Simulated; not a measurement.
# Br6SeRb2, PBE: a self-consistent calculation at fixed positions

Program: an electronic-structure code (development build), plane waves with its own PAW datasets. The cell is a known structure type with other elements put in, at an estimated volume. It was generated, and needn't be a real material.

## Input

Lengths are in Å, energies in eV and positions fractional. Keys for the starting density, mixing and convergence are left out.

```yaml
crystal:
  lattice:
    - [0.0, 5.352521, 5.352521]
    - [5.352521, 0.0, 5.352521]
    - [5.352521, 5.352521, 0.0]
  atoms:
    - { symbol: Br, position: [0.7518, 0.2482, 0.2482] }
    - { symbol: Br, position: [0.2482, 0.7518, 0.2482] }
    - { symbol: Br, position: [0.2482, 0.7518, 0.7518] }
    - { symbol: Br, position: [0.7518, 0.2482, 0.7518] }
    - { symbol: Br, position: [0.2482, 0.2482, 0.7518] }
    - { symbol: Br, position: [0.7518, 0.7518, 0.2482] }
    - { symbol: Se, position: [0.0, 0.0, 0.0] }
    - { symbol: Rb, position: [0.25, 0.25, 0.25] }
    - { symbol: Rb, position: [0.75, 0.75, 0.75] }
kpoints:
  mp_grid: { grid: [3, 3, 3], shift: [0.0, 0.0, 0.0] }
magnetization:
  spin_polarized: false
scf:
  occupations: { method: fermi_dirac }
  lower_state_search: "off"
hamiltonian:
  pseudopotentials: { kind: paw }
  xc: pbe
basis:
  ecutwfc: 420
```

## Result

- Free energy: -28711.1559 eV per cell, -3190.1284 eV per atom (its zero depends on the PAW datasets)
- Energy extrapolated to zero smearing: -28711.1556 eV per cell
- Valence electrons: 76
- k-points at the start of the run: 4
- Spin: not polarised

Electrons near each atom are the smooth valence density's integral over a sphere (radii in Å: Br 1.40, Se 1.40, Rb 1.40). The spheres may overlap, only waves up to 11 Å⁻¹ are summed, and the values aren't ionic charges.

| Atom | Electrons |
|---|---|
| Br 1 | 6.00 |
| Br 2 | 6.00 |
| Br 3 | 6.00 |
| Br 4 | 6.00 |
| Br 5 | 6.00 |
| Br 6 | 6.00 |
| Se 7 | 14.59 |
| Rb 8 | 7.44 |
| Rb 9 | 7.44 |

Long-wave Fourier components of the smooth valence density, as its integral over the cell times exp(-iG·r), in electrons:

| h k l | d, Å | Re | Im |
|---|---|---|---|
| 0 0 1 | 6.181 | 14.6 | 0.00 |
| 0 1 0 | 6.181 | 14.6 | 0.00 |
| 1 0 0 | 6.181 | 14.6 | 0.00 |
| 1 1 1 | 6.181 | 14.6 | 0.00 |
| 0 1 1 | 5.353 | 10.9 | 0.00 |
| 1 0 1 | 5.353 | 10.9 | 0.00 |
| 1 1 0 | 5.353 | 10.9 | 0.00 |
| 0 1 -1 | 3.785 | 14.5 | 0.00 |
| 1 0 -1 | 3.785 | 14.5 | 0.00 |
| 1 1 2 | 3.785 | 14.5 | 0.00 |
| 1 -1 0 | 3.785 | 14.5 | 0.00 |
| 1 2 1 | 3.785 | 14.5 | 0.00 |
| 2 1 1 | 3.785 | 14.5 | 0.00 |
| 0 1 2 | 3.228 | 11.1 | 0.00 |

This state isn't known to be the ground state.
